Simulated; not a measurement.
# BRu2Ge2, r2SCAN: a self-consistent calculation at fixed positions

Program: an electronic-structure code (development build), plane waves with its own PAW datasets. The cell is a known structure type with other elements put in, at an estimated volume. It was generated, and needn't be a real material.

## Input

Lengths are in Å, energies in eV and positions fractional. Keys for the starting density, mixing and convergence are left out.

```yaml
crystal:
  lattice:
    - [0.0, 3.869154, 0.0]
    - [3.869154, 0.0, 0.0]
    - [1.934577, 1.934577, -4.504245]
  atoms:
    - { symbol: B, position: [0.0, 0.0, 0.0] }
    - { symbol: Ru, position: [0.75, 0.25, 0.5] }
    - { symbol: Ru, position: [0.25, 0.75, 0.5] }
    - { symbol: Ge, position: [0.371, 0.371, 0.258] }
    - { symbol: Ge, position: [0.629, 0.629, 0.742] }
kpoints:
  mp_grid: { grid: [5, 5, 4], shift: [0.0, 0.0, 0.5] }
magnetization:
  spin_polarized: false
scf:
  occupations: { method: fermi_dirac }
  lower_state_search: "off"
hamiltonian:
  pseudopotentials: { kind: paw }
  xc: r2scan
basis:
  ecutwfc: 500
```

## Result

- Free energy: -20536.8141 eV per cell, -4107.3628 eV per atom (its zero depends on the PAW datasets)
- Energy extrapolated to zero smearing: -20536.7731 eV per cell
- Valence electrons: 63
- k-points at the start of the run: 30
- Spin: not polarised

Electrons near each atom are the smooth valence density's integral over a sphere (radii in Å: B 1.15, Ru 1.40, Ge 1.40). The spheres may overlap, only waves up to 11 Å⁻¹ are summed, and the values aren't ionic charges.

| Atom | Electrons |
|---|---|
| B 1 | 2.06 |
| Ru 2 | 16.00 |
| Ru 3 | 16.00 |
| Ge 4 | 14.33 |
| Ge 5 | 14.33 |

Long-wave Fourier components of the smooth valence density, as its integral over the cell times exp(-iG·r), in electrons:

| h k l | d, Å | Re | Im |
|---|---|---|---|
| 0 0 1 | 4.504 | -24.5 | 0.00 |
| 0 1 0 | 3.555 | -13.0 | 0.00 |
| 0 1 1 | 3.555 | -13.0 | 0.00 |
| 1 0 0 | 3.555 | -13.0 | 0.00 |
| 1 0 1 | 3.555 | -13.0 | 0.00 |
| 1 1 1 | 2.736 | 1.57 | 0.00 |
| 1 -1 0 | 2.736 | 1.57 | 0.00 |
| 0 1 2 | 2.372 | 13.4 | 0.00 |
| 0 1 -1 | 2.372 | 13.4 | 0.00 |
| 1 0 2 | 2.372 | 13.4 | 0.00 |
| 1 0 -1 | 2.372 | 13.4 | 0.00 |
| 1 1 0 | 2.338 | 14.5 | 0.00 |
| 1 1 2 | 2.338 | 14.5 | 0.00 |
| 1 -1 1 | 2.338 | 14.5 | 0.00 |

This state isn't known to be the ground state.
